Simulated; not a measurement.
# O6F4K6, a composed functional: a self-consistent calculation at fixed positions

Program: an electronic-structure code (development build), plane waves with its own PAW datasets. The cell is a known structure type with other elements put in, at an estimated volume, with no exact symmetry. It was generated, and needn't be a real material.

## Input

Lengths are in Å, energies in eV and positions fractional. Keys for the starting density, mixing and convergence are left out.

```yaml
crystal:
  lattice:
    - [3.62144134, 2.15405214, 5.33460146]
    - [-3.74424189, 2.23567168, 5.38597307]
    - [0.00928419, -4.32436322, 5.33467058]
  atoms:
    - { symbol: O, position: [0.921303, 0.752562, 0.577801] }
    - { symbol: O, position: [0.57824, 0.920179, 0.751702] }
    - { symbol: O, position: [0.749893, 0.577819, 0.922387] }
    - { symbol: O, position: [0.078256, 0.249127, 0.419974] }
    - { symbol: O, position: [0.421454, 0.075808, 0.254441] }
    - { symbol: O, position: [0.251767, 0.423312, 0.075272] }
    - { symbol: F, position: [0.998462, 0.999352, 0.002224] }
    - { symbol: F, position: [0.502489, 0.499969, 0.498625] }
    - { symbol: K, position: [0.316024, 0.754458, 0.182719] }
    - { symbol: K, position: [0.183759, 0.317172, 0.750644] }
    - { symbol: K, position: [0.758431, 0.178782, 0.317952] }
    - { symbol: K, position: [0.68395, 0.25834, 0.808739] }
    - { symbol: K, position: [0.813555, 0.680304, 0.253735] }
    - { symbol: K, position: [0.24979, 0.817604, 0.68194] }
    - { symbol: F, position: [0.750291, 0.74967, 0.74854] }
    - { symbol: F, position: [0.248583, 0.251304, 0.247949] }
kpoints:
  mp_grid: { grid: [3, 3, 3], shift: [0.0, 0.5, 0.5] }
magnetization:
  spin_polarized: false
scf:
  occupations: { method: cold, width: 0.0107 }
  lower_state_search: "off"
hamiltonian:
  pseudopotentials: { kind: paw }
  xc: { exchange: r2scan, correlation: pbe }
basis:
  ecutwfc: 500
```

## Result

- Free energy: -15876.9860 eV per cell, -992.3116 eV per atom (its zero depends on the PAW datasets)
- Energy extrapolated to zero smearing: -15876.9858 eV per cell
- Valence electrons: 118
- k-points at the start of the run: 14
- Spin: not polarised

Electrons near each atom are the smooth valence density's integral over a sphere (radii in Å: O 0.95, F 0.96, K 1.40). The spheres may overlap, only waves up to 11 Å⁻¹ are summed, and the values aren't ionic charges.

| Atom | Electrons |
|---|---|
| O 1 | 6.06 |
| O 2 | 6.07 |
| O 3 | 5.96 |
| O 4 | 6.05 |
| O 5 | 6.01 |
| O 6 | 5.97 |
| F 7 | 6.76 |
| F 8 | 6.76 |
| K 9 | 7.89 |
| K 10 | 7.88 |
| K 11 | 7.89 |
| K 12 | 7.88 |
| K 13 | 7.89 |
| K 14 | 7.89 |
| F 15 | 7.82 |
| F 16 | 7.77 |

Long-wave Fourier components of the smooth valence density, as its integral over the cell times exp(-iG·r), in electrons:

| h k l | d, Å | Re | Im |
|---|---|---|---|
| 0 1 0 | 6.037 | -0.11 | 0.21 |
| 0 0 1 | 6.023 | -0.51 | -0.03 |
| 1 0 0 | 5.890 | 0.30 | 0.20 |
| 1 1 1 | 5.351 | -0.65 | 0.08 |
| 1 1 0 | 5.079 | -8.30 | -1.03 |
| 0 1 1 | 5.001 | -8.83 | -0.53 |
| 1 0 1 | 4.999 | -8.70 | -1.00 |
| 0 1 -1 | 3.779 | 12.4 | 0.69 |
| 1 0 -1 | 3.707 | 13.0 | -0.20 |
| 1 -1 0 | 3.682 | 13.3 | 0.06 |
| 1 2 1 | 3.436 | 32.1 | -0.62 |
| 1 1 2 | 3.406 | 32.0 | -0.13 |
| 2 1 1 | 3.381 | 31.6 | -0.42 |
| 1 1 -1 | 3.199 | 0.21 | -0.05 |

This state isn't known to be the ground state.
